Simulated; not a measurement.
# ErNiCoSi2, BLYP +U: a self-consistent calculation at fixed positions

Program: an electronic-structure code (development build), plane waves with its own PAW datasets. The cell is a crystal's, with a point defect. It was generated, and needn't be a real material.

## Input

Lengths are in Å, energies in eV and positions fractional. Keys for the starting density, mixing and convergence are left out.

```yaml
crystal:
  lattice:
    - [-0.004038, 3.837767, 0.004075]
    - [3.837875, -0.004038, 0.00561]
    - [1.909892, 1.911761, -4.800238]
  atoms:
    - { symbol: Er, position: [0.980348, 0.982141, 0.020102] }
    - { symbol: Ni, position: [0.72973, 0.236542, 0.518465] }
    - { symbol: Co, position: [0.236367, 0.732856, 0.516665] }
    - { symbol: Si, position: [0.372993, 0.354594, 0.264143] }
    - { symbol: Si, position: [0.599683, 0.607619, 0.766331] }
kpoints:
  mp_grid: { grid: [5, 5, 4], shift: [0.0, 0.0, 0.5] }
magnetization:
  spin_polarized: false
scf:
  occupations: { method: fermi_dirac, width: 0.0242 }
hamiltonian:
  pseudopotentials: { kind: paw }
  xc: blyp
  hubbard:
    projectors: all-electron-ortho-atomic
    sites:
      - { species: Co, l: d, u_eff: 2.1 }
      - { species: Er, l: f, u_eff: 6.06 }
      - { species: Ni, l: d, u_eff: 3.87 }
basis:
  ecutwfc: 420
```

## Result

- Free energy: -24367.6357 eV per cell, -4873.5271 eV per atom (its zero depends on the PAW datasets)
- Energy extrapolated to zero smearing: -24367.6300 eV per cell
- Valence electrons: 65
- k-points at the start of the run: 50
- Spin: not polarised

Electrons near each atom are the smooth valence density's integral over a sphere (radii in Å: Er 1.40, Ni 1.38, Co 1.39, Si 1.40). The spheres may overlap, only waves up to 11 Å⁻¹ are summed, and the values aren't ionic charges.

| Atom | Electrons |
|---|---|
| Er 1 | 20.28 |
| Ni 2 | 18.26 |
| Co 3 | 17.25 |
| Si 4 | 3.90 |
| Si 5 | 3.92 |

Eigenvalues of the Hubbard occupation matrices (for one spin):

- Er 1 4f: 0.00 0.98 0.98 0.98 0.99 0.99 0.99
- Ni 2 3d: 0.86 0.90 0.91 0.91 0.92
- Co 3 3d: 0.69 0.81 0.83 0.83 0.88

Long-wave Fourier components of the smooth valence density, as its integral over the cell times exp(-iG·r), in electrons:

| h k l | d, Å | Re | Im |
|---|---|---|---|
| 0 0 1 | 4.805 | -12.7 | 1.12 |
| 0 1 0 | 3.568 | 13.5 | 0.50 |
| 1 0 0 | 3.567 | 12.8 | 2.72 |
| 1 0 1 | 3.562 | 14.4 | -1.03 |
| 0 1 1 | 3.561 | 14.3 | 0.72 |
| 1 -1 0 | 2.717 | -9.75 | -0.20 |
| 1 1 1 | 2.711 | -9.76 | -0.64 |
| 0 1 -1 | 2.463 | 13.0 | 4.18 |
| 1 0 -1 | 2.462 | 13.8 | 2.39 |
| 1 0 2 | 2.457 | 13.2 | -0.67 |
| 0 1 2 | 2.456 | 12.6 | -2.76 |
| 0 0 2 | 2.402 | 33.5 | -7.97 |
| 1 -1 1 | 2.365 | 34.9 | -3.65 |
| 1 1 0 | 2.365 | 34.4 | 7.49 |

This state isn't known to be the ground state.
